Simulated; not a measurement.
# Sr3Be2O8, r2SCAN: a self-consistent calculation at fixed positions

Program: an electronic-structure code (development build), plane waves with its own PAW datasets. The cell is a known structure type with other elements put in, at an estimated volume, with no exact symmetry. It was generated, and needn't be a real material.

## Input

Lengths are in Å, energies in eV and positions fractional. Keys for the starting density, mixing and convergence are left out.

```yaml
crystal:
  lattice:
    - [2.76336486, 4.74998028, -0.07903639]
    - [-2.711213, 4.71987137, -0.04047199]
    - [-0.06411712, -3.24023283, 6.67917367]
  atoms:
    - { symbol: Sr, position: [0.016281, 0.986478, 0.017953] }
    - { symbol: Sr, position: [0.209068, 0.233493, 0.604382] }
    - { symbol: Sr, position: [0.800161, 0.806886, 0.38585] }
    - { symbol: Be, position: [0.376447, 0.393428, 0.204473] }
    - { symbol: Be, position: [0.596816, 0.589076, 0.785535] }
    - { symbol: O, position: [0.310849, 0.335819, 0.977831] }
    - { symbol: O, position: [0.691548, 0.663121, 0.012398] }
    - { symbol: O, position: [0.758086, 0.199661, 0.668346] }
    - { symbol: O, position: [0.736702, 0.733095, 0.700761] }
    - { symbol: O, position: [0.243037, 0.74014, 0.693864] }
    - { symbol: O, position: [0.267638, 0.762348, 0.326848] }
    - { symbol: O, position: [0.7872, 0.248249, 0.317081] }
    - { symbol: O, position: [0.244521, 0.3204, 0.339175] }
kpoints:
  mp_grid: { grid: [4, 4, 3], shift: [0.0, 0.5, 0.0] }
magnetization:
  spin_polarized: false
scf:
  occupations: { method: fermi_dirac, width: 0.0149 }
  lower_state_search: "off"
hamiltonian:
  pseudopotentials: { kind: paw }
  xc: r2scan
basis:
  ecutwfc: 500
```

## Result

- Free energy: -15401.1169 eV per cell, -1184.7013 eV per atom (its zero depends on the PAW datasets)
- Energy extrapolated to zero smearing: -15401.1076 eV per cell
- Valence electrons: 82
- k-points at the start of the run: 24
- Spin: not polarised

Electrons near each atom are the smooth valence density's integral over a sphere (radii in Å: Sr 1.40, Be 1.31, O 0.95). The spheres may overlap, only waves up to 11 Å⁻¹ are summed, and the values aren't ionic charges.

| Atom | Electrons |
|---|---|
| Sr 1 | 7.99 |
| Sr 2 | 8.14 |
| Sr 3 | 8.12 |
| Be 4 | 3.87 |
| Be 5 | 4.20 |
| O 6 | 5.57 |
| O 7 | 5.57 |
| O 8 | 5.48 |
| O 9 | 5.49 |
| O 10 | 5.52 |
| O 11 | 5.50 |
| O 12 | 5.48 |
| O 13 | 5.58 |

Long-wave Fourier components of the smooth valence density, as its integral over the cell times exp(-iG·r), in electrons:

| h k l | d, Å | Re | Im |
|---|---|---|---|
| 0 0 1 | 6.637 | -7.02 | -0.24 |
| 1 1 -1 | 4.631 | 0.31 | -0.23 |
| 1 0 0 | 4.605 | 5.93 | -1.07 |
| 0 1 0 | 4.589 | 1.44 | 0.78 |
| 1 0 -1 | 4.337 | 0.23 | 2.48 |
| 0 1 -1 | 4.264 | 0.61 | 2.27 |
| 1 1 0 | 4.234 | -0.08 | 2.61 |
| 1 1 -2 | 3.474 | -3.29 | 1.65 |
| 0 1 1 | 3.423 | -3.59 | 2.30 |
| 1 0 1 | 3.399 | -2.86 | -1.29 |
| 0 0 2 | 3.319 | -2.50 | 1.35 |
| 1 0 -2 | 3.092 | 1.70 | -1.27 |
| 0 1 -2 | 3.044 | 3.87 | -0.50 |
| 1 1 1 | 3.010 | 3.82 | -3.02 |

This state isn't known to be the ground state.
